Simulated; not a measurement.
# Fe6Al4B6, r2SCAN: a self-consistent calculation at fixed positions

Program: an electronic-structure code (development build), plane waves with its own PAW datasets. The cell is a known structure type with other elements put in, then strained and with its atoms displaced. It was generated, and needn't be a real material.

## Input

Lengths are in Å, energies in eV and positions fractional. Keys for the starting density, mixing and convergence are left out.

```yaml
crystal:
  lattice:
    - [4.364059, 0.026957, 0.019183]
    - [-1.120685, 5.82695, -0.024632]
    - [-1.912748, -1.835975, 6.504965]
  atoms:
    - { symbol: Fe, position: [0.047211, 0.296795, 0.410676] }
    - { symbol: Fe, position: [0.97827, 0.705744, 0.593338] }
    - { symbol: Fe, position: [0.143296, 0.31799, 0.061016] }
    - { symbol: Fe, position: [0.86503, 0.679906, 0.940588] }
    - { symbol: Fe, position: [0.353157, 0.022147, 0.222583] }
    - { symbol: Fe, position: [0.636215, 0.981026, 0.770683] }
    - { symbol: Al, position: [0.05842, 0.66196, 0.272751] }
    - { symbol: Al, position: [0.932927, 0.336064, 0.719803] }
    - { symbol: Al, position: [0.395564, 0.663213, 0.030437] }
    - { symbol: Al, position: [0.589071, 0.321523, 0.954245] }
    - { symbol: B, position: [0.277372, 0.045266, 0.537181] }
    - { symbol: B, position: [0.72377, 0.949306, 0.462594] }
    - { symbol: B, position: [0.546963, 0.410865, 0.346054] }
    - { symbol: B, position: [0.460613, 0.582256, 0.653452] }
    - { symbol: B, position: [0.810757, 0.015574, 0.108098] }
    - { symbol: B, position: [0.175403, 0.977511, 0.885618] }
kpoints:
  mp_grid: { grid: [5, 3, 3], shift: [0.5, 0.5, 0.0] }
magnetization:
  spin_polarized: false
scf:
  occupations: { method: fermi_dirac, width: 0.0518 }
  lower_state_search: "off"
hamiltonian:
  pseudopotentials: { kind: paw }
  xc: r2scan
basis:
  ecutwfc: 500
```

## Result

- Free energy: -30011.4297 eV per cell, -1875.7144 eV per atom (its zero depends on the PAW datasets)
- Energy extrapolated to zero smearing: -30011.3737 eV per cell
- Valence electrons: 126
- k-points at the start of the run: 23
- Spin: not polarised

Electrons near each atom are the smooth valence density's integral over a sphere (radii in Å: Fe 1.40, Al 1.40, B 1.15). The spheres may overlap, only waves up to 11 Å⁻¹ are summed, and the values aren't ionic charges.

| Atom | Electrons |
|---|---|
| Fe 1 | 16.17 |
| Fe 2 | 16.17 |
| Fe 3 | 16.72 |
| Fe 4 | 16.75 |
| Fe 5 | 16.34 |
| Fe 6 | 16.39 |
| Al 7 | 2.66 |
| Al 8 | 2.67 |
| Al 9 | 3.06 |
| Al 10 | 3.05 |
| B 11 | 2.64 |
| B 12 | 2.58 |
| B 13 | 2.58 |
| B 14 | 2.59 |
| B 15 | 2.75 |
| B 16 | 2.80 |

Long-wave Fourier components of the smooth valence density, as its integral over the cell times exp(-iG·r), in electrons:

| h k l | d, Å | Re | Im |
|---|---|---|---|
| 0 0 1 | 6.507 | 6.76 | 0.53 |
| 0 1 0 | 5.612 | 9.64 | -0.31 |
| 0 1 -1 | 4.974 | 25.9 | -0.11 |
| 1 0 -1 | 4.085 | 21.5 | 0.93 |
| 1 0 0 | 4.064 | 23.6 | -2.97 |
| 1 -1 0 | 3.779 | -2.26 | -0.97 |
| 0 1 1 | 3.771 | -24.4 | 0.20 |
| 1 -1 -1 | 3.443 | 7.33 | 1.11 |
| 0 0 2 | 3.254 | 6.69 | -1.32 |
| 0 1 -2 | 3.222 | -34.8 | 0.89 |
| 1 1 -1 | 3.178 | 13.4 | -1.20 |
| 1 -1 1 | 3.117 | 9.18 | -3.06 |
| 1 0 -2 | 3.064 | 45.9 | -0.84 |
| 1 0 1 | 3.038 | -30.4 | 0.68 |

This state isn't known to be the ground state.
